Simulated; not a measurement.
# Al2Ge4Y4, r2SCAN: a self-consistent calculation at fixed positions

Program: an electronic-structure code (development build), plane waves with its own PAW datasets. The cell is a known structure type with other elements put in, at an estimated volume. It was generated, and needn't be a real material.

## Input

Lengths are in Å, energies in eV and positions fractional. Keys for the starting density, mixing and convergence are left out.

```yaml
crystal:
  lattice:
    - [0.0, 5.549693, 0.0]
    - [4.943627, -2.774846, 0.0]
    - [1.928503, 0.0, -7.335892]
  atoms:
    - { symbol: Al, position: [0.1636, 0.0, 0.25] }
    - { symbol: Al, position: [0.8364, 0.0, 0.75] }
    - { symbol: Ge, position: [0.268, 0.277, 0.5016] }
    - { symbol: Ge, position: [0.991, 0.723, 0.9984] }
    - { symbol: Ge, position: [0.732, 0.723, 0.4984] }
    - { symbol: Ge, position: [0.009, 0.277, 0.0016] }
    - { symbol: "Y", position: [0.48513, 0.71052, 0.14741] }
    - { symbol: "Y", position: [0.77461, 0.28948, 0.35259] }
    - { symbol: "Y", position: [0.51487, 0.28948, 0.85259] }
    - { symbol: "Y", position: [0.22539, 0.71052, 0.64741] }
kpoints:
  mp_grid: { grid: [4, 4, 3], shift: [0.0, 0.5, 0.0] }
magnetization:
  spin_polarized: false
scf:
  occupations: { method: fermi_dirac, width: 0.0716 }
  lower_state_search: "off"
hamiltonian:
  pseudopotentials: { kind: paw }
  xc: r2scan
basis:
  ecutwfc: 500
```

## Result

- Free energy: -33739.4850 eV per cell, -3373.9485 eV per atom (its zero depends on the PAW datasets)
- Energy extrapolated to zero smearing: -33739.4504 eV per cell
- Valence electrons: 106
- k-points at the start of the run: 16
- Spin: not polarised

Electrons near each atom are the smooth valence density's integral over a sphere (radii in Å: Al 1.40, Ge 1.40, Y 1.40). The spheres may overlap, only waves up to 11 Å⁻¹ are summed, and the values aren't ionic charges.

| Atom | Electrons |
|---|---|
| Al 1 | 2.19 |
| Al 2 | 2.19 |
| Ge 3 | 13.23 |
| Ge 4 | 13.23 |
| Ge 5 | 13.23 |
| Ge 6 | 13.23 |
| Y 7 | 8.92 |
| Y 8 | 8.92 |
| Y 9 | 8.92 |
| Y 10 | 8.92 |

Long-wave Fourier components of the smooth valence density, as its integral over the cell times exp(-iG·r), in electrons:

| h k l | d, Å | Re | Im |
|---|---|---|---|
| 1 0 0 | 4.800 | 9.34 | 0.00 |
| 1 -1 0 | 4.800 | 9.34 | 0.00 |
| 0 1 0 | 4.781 | -12.6 | 0.00 |
| 1 -1 -1 | 4.274 | -23.7 | 0.00 |
| 1 0 1 | 4.274 | 23.7 | 0.00 |
| 1 0 -1 | 3.800 | 7.25 | 0.00 |
| 1 -1 1 | 3.800 | -7.25 | 0.00 |
| 0 0 2 | 3.668 | 34.0 | 0.00 |
| 0 1 2 | 3.350 | 14.2 | 0.00 |
| 1 0 2 | 3.112 | 7.93 | 0.00 |
| 1 -1 -2 | 3.112 | 7.93 | 0.00 |
| 1 -2 -1 | 2.798 | 0.62 | 0.00 |
| 1 1 1 | 2.798 | -0.62 | 0.00 |
| 2 -1 0 | 2.775 | -3.56 | 0.00 |

This state isn't known to be the ground state.
